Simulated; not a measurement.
# CdNi3N, PBE: a self-consistent calculation at fixed positions

Program: an electronic-structure code (development build), plane waves with its own PAW datasets. The cell matches entry 1563188 of the Crystallography Open Database, at 1.014 times its volume per atom.

## Input

Lengths are in Å, energies in eV and positions fractional. Keys for the starting density, mixing and convergence are left out.

```yaml
crystal:
  lattice:
    - [3.866203, 0.0, 0.0]
    - [0.0, 3.866203, 0.0]
    - [0.0, 0.0, 3.866203]
  atoms:
    - { symbol: Cd, position: [0.0, 0.0, 0.0] }
    - { symbol: Ni, position: [0.0, 0.5, 0.5] }
    - { symbol: Ni, position: [0.5, 0.0, 0.5] }
    - { symbol: Ni, position: [0.5, 0.5, 0.0] }
    - { symbol: "N", position: [0.5, 0.5, 0.5] }
kpoints:
  mp_grid: { grid: [5, 5, 5], shift: [0.5, 0.5, 0.5] }
magnetization:
  spin_polarized: false
scf:
  occupations: { method: fermi_dirac }
  lower_state_search: "off"
hamiltonian:
  pseudopotentials: { kind: paw }
  xc: pbe
basis:
  ecutwfc: 420
```

## Result

- Free energy: -26157.9702 eV per cell, -5231.5940 eV per atom (its zero depends on the PAW datasets)
- Energy extrapolated to zero smearing: -26157.9072 eV per cell
- Valence electrons: 79
- k-points at the start of the run: 10
- Spin: not polarised

Electrons near each atom are the smooth valence density's integral over a sphere (radii in Å: Cd 1.40, Ni 1.38, N 1.02). The spheres may overlap, only waves up to 11 Å⁻¹ are summed, and the values aren't ionic charges.

| Atom | Electrons |
|---|---|
| Cd 1 | 18.99 |
| Ni 2 | 18.08 |
| Ni 3 | 18.08 |
| Ni 4 | 18.08 |
| N 5 | 5.00 |

Long-wave Fourier components of the smooth valence density, as its integral over the cell times exp(-iG·r), in electrons:

| h k l | d, Å | Re | Im |
|---|---|---|---|
| 0 0 1 | 3.866 | -3.40 | 0.00 |
| 0 1 0 | 3.866 | -3.40 | 0.00 |
| 1 0 0 | 3.866 | -3.40 | 0.00 |
| 0 1 1 | 2.734 | 2.59 | 0.00 |
| 0 1 -1 | 2.734 | 2.59 | 0.00 |
| 1 0 1 | 2.734 | 2.59 | 0.00 |
| 1 0 -1 | 2.734 | 2.59 | 0.00 |
| 1 1 0 | 2.734 | 2.59 | 0.00 |
| 1 -1 0 | 2.734 | 2.59 | 0.00 |
| 1 1 1 | 2.232 | 42.3 | 0.00 |
| 1 1 -1 | 2.232 | 42.3 | 0.00 |
| 1 -1 1 | 2.232 | 42.3 | 0.00 |
| 1 -1 -1 | 2.232 | 42.3 | 0.00 |
| 0 0 2 | 1.933 | 41.3 | 0.00 |

This state isn't known to be the ground state.
